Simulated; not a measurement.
# Bi4Pr2Au2, PBE: a self-consistent calculation at fixed positions

Program: an electronic-structure code (development build), plane waves with its own PAW datasets. The cell is strained, with displaced atoms. It was generated, and needn't be a real material.

## Input

Lengths are in Å, energies in eV and positions fractional. Keys for the starting density, mixing and convergence are left out.

```yaml
crystal:
  lattice:
    - [4.670562, 0.116366, 0.146729]
    - [0.116366, 4.585423, -0.020801]
    - [0.313184, -0.044398, 9.719411]
  atoms:
    - { symbol: Bi, position: [0.256006, 0.250696, 0.822386] }
    - { symbol: Bi, position: [0.757603, 0.746457, 0.182071] }
    - { symbol: Pr, position: [0.752596, 0.738099, 0.75827] }
    - { symbol: Pr, position: [0.249756, 0.254792, 0.23717] }
    - { symbol: Bi, position: [0.745474, 0.256562, 0.498224] }
    - { symbol: Bi, position: [0.246545, 0.751887, 0.501526] }
    - { symbol: Au, position: [0.742325, 0.228932, 0.005197] }
    - { symbol: Au, position: [0.252598, 0.756595, 0.997704] }
kpoints:
  mp_grid: { grid: [4, 4, 2], shift: [0.0, 0.5, 0.0] }
magnetization:
  spin_polarized: false
scf:
  occupations: { method: fermi_dirac }
  lower_state_search: "off"
hamiltonian:
  pseudopotentials: { kind: paw }
  xc: pbe
basis:
  ecutwfc: 420
```

## Result

- Free energy: -89757.3048 eV per cell, -11219.6631 eV per atom (its zero depends on the PAW datasets)
- Energy extrapolated to zero smearing: -89756.8713 eV per cell
- Valence electrons: 124
- k-points at the start of the run: 16
- Spin: not polarised

Electrons near each atom are the smooth valence density's integral over a sphere (radii in Å: Bi 1.40, Pr 1.40, Au 1.40). The spheres may overlap, only waves up to 11 Å⁻¹ are summed, and the values aren't ionic charges.

| Atom | Electrons |
|---|---|
| Bi 1 | 12.96 |
| Bi 2 | 12.96 |
| Pr 3 | 10.43 |
| Pr 4 | 10.44 |
| Bi 5 | 12.89 |
| Bi 6 | 12.89 |
| Au 7 | 17.92 |
| Au 8 | 17.92 |

Long-wave Fourier components of the smooth valence density, as its integral over the cell times exp(-iG·r), in electrons:

| h k l | d, Å | Re | Im |
|---|---|---|---|
| 0 0 1 | 9.704 | 21.7 | -0.50 |
| 0 0 2 | 4.852 | 21.6 | -0.65 |
| 1 0 0 | 4.659 | -0.80 | -0.03 |
| 0 1 0 | 4.581 | 1.10 | 0.10 |
| 1 0 1 | 4.309 | 2.84 | -1.21 |
| 0 1 -1 | 4.161 | 0.69 | -0.15 |
| 0 1 1 | 4.124 | 4.66 | -0.62 |
| 1 0 -1 | 4.099 | -4.61 | 0.15 |
| 1 0 2 | 3.473 | 12.0 | -1.04 |
| 1 1 0 | 3.353 | 12.6 | 1.94 |
| 0 1 -2 | 3.350 | -8.26 | -0.28 |
| 0 1 2 | 3.312 | 13.7 | -0.27 |
| 1 0 -2 | 3.258 | -13.4 | 0.09 |
| 0 0 3 | 3.235 | -11.1 | -0.13 |

This state isn't known to be the ground state.
